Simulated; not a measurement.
# GeF4Er2, r2SCAN: a self-consistent calculation at fixed positions

Program: an electronic-structure code (development build), plane waves with its own PAW datasets. The cell is a known structure type with other elements put in, at an estimated volume. It was generated, and needn't be a real material.

## Input

Lengths are in Å, energies in eV and positions fractional. Keys for the starting density, mixing and convergence are left out.

```yaml
crystal:
  lattice:
    - [0.0, 3.79381611, 0.0]
    - [3.79381611, 0.0, 0.0]
    - [1.89690855, 1.89690855, -6.09061303]
  atoms:
    - { symbol: Ge, position: [0.0, 0.0, 0.0] }
    - { symbol: F, position: [0.162, 0.162, 0.676] }
    - { symbol: F, position: [0.838, 0.838, 0.324] }
    - { symbol: F, position: [0.0, 0.5, 0.0] }
    - { symbol: F, position: [0.5, 0.0, 0.0] }
    - { symbol: Er, position: [0.353, 0.353, 0.294] }
    - { symbol: Er, position: [0.647, 0.647, 0.706] }
kpoints:
  mp_grid: { grid: [5, 5, 3], shift: [0.5, 0.5, 0.0] }
magnetization:
  spin_polarized: false
scf:
  occupations: { method: fermi_dirac, width: 0.0281 }
  lower_state_search: standard
hamiltonian:
  pseudopotentials: { kind: paw }
  xc: r2scan
basis:
  ecutwfc: 500
```

## Result

- Free energy: -31733.7268 eV per cell, -4533.3895 eV per atom (its zero depends on the PAW datasets)
- Energy extrapolated to zero smearing: -31733.6691 eV per cell
- Valence electrons: 86
- k-points at the start of the run: 38 (the crystal's symmetry wasn't imposed)
- Spin: not polarised

Electrons near each atom are the smooth valence density's integral over a sphere (radii in Å: Ge 1.40, F 0.96, Er 1.40). The spheres may overlap, only waves up to 11 Å⁻¹ are summed, and the values aren't ionic charges.

| Atom | Electrons |
|---|---|
| Ge 1 | 14.32 |
| F 2 | 6.79 |
| F 3 | 6.79 |
| F 4 | 6.88 |
| F 5 | 6.88 |
| Er 6 | 20.20 |
| Er 7 | 20.20 |

Long-wave Fourier components of the smooth valence density, as its integral over the cell times exp(-iG·r), in electrons:

| h k l | d, Å | Re | Im |
|---|---|---|---|
| 0 0 1 | 6.091 | 8.85 | 0.00 |
| 0 1 1 | 3.622 | -2.91 | 0.00 |
| 1 0 1 | 3.622 | -2.89 | 0.00 |
| 0 1 0 | 3.622 | -2.91 | 0.00 |
| 1 0 0 | 3.622 | -2.94 | 0.00 |
| 0 0 2 | 3.045 | -11.1 | 0.00 |
| 0 1 2 | 2.772 | 24.8 | 0.00 |
| 1 0 2 | 2.772 | 24.8 | 0.00 |
| 0 1 -1 | 2.772 | 24.8 | 0.00 |
| 1 0 -1 | 2.772 | 24.8 | 0.00 |
| 1 -1 0 | 2.683 | 36.2 | 0.00 |
| 1 1 1 | 2.683 | 36.2 | 0.00 |
| 1 1 2 | 2.455 | -12.1 | 0.00 |
| 1 -1 1 | 2.455 | -12.1 | 0.00 |

This state isn't known to be the ground state.
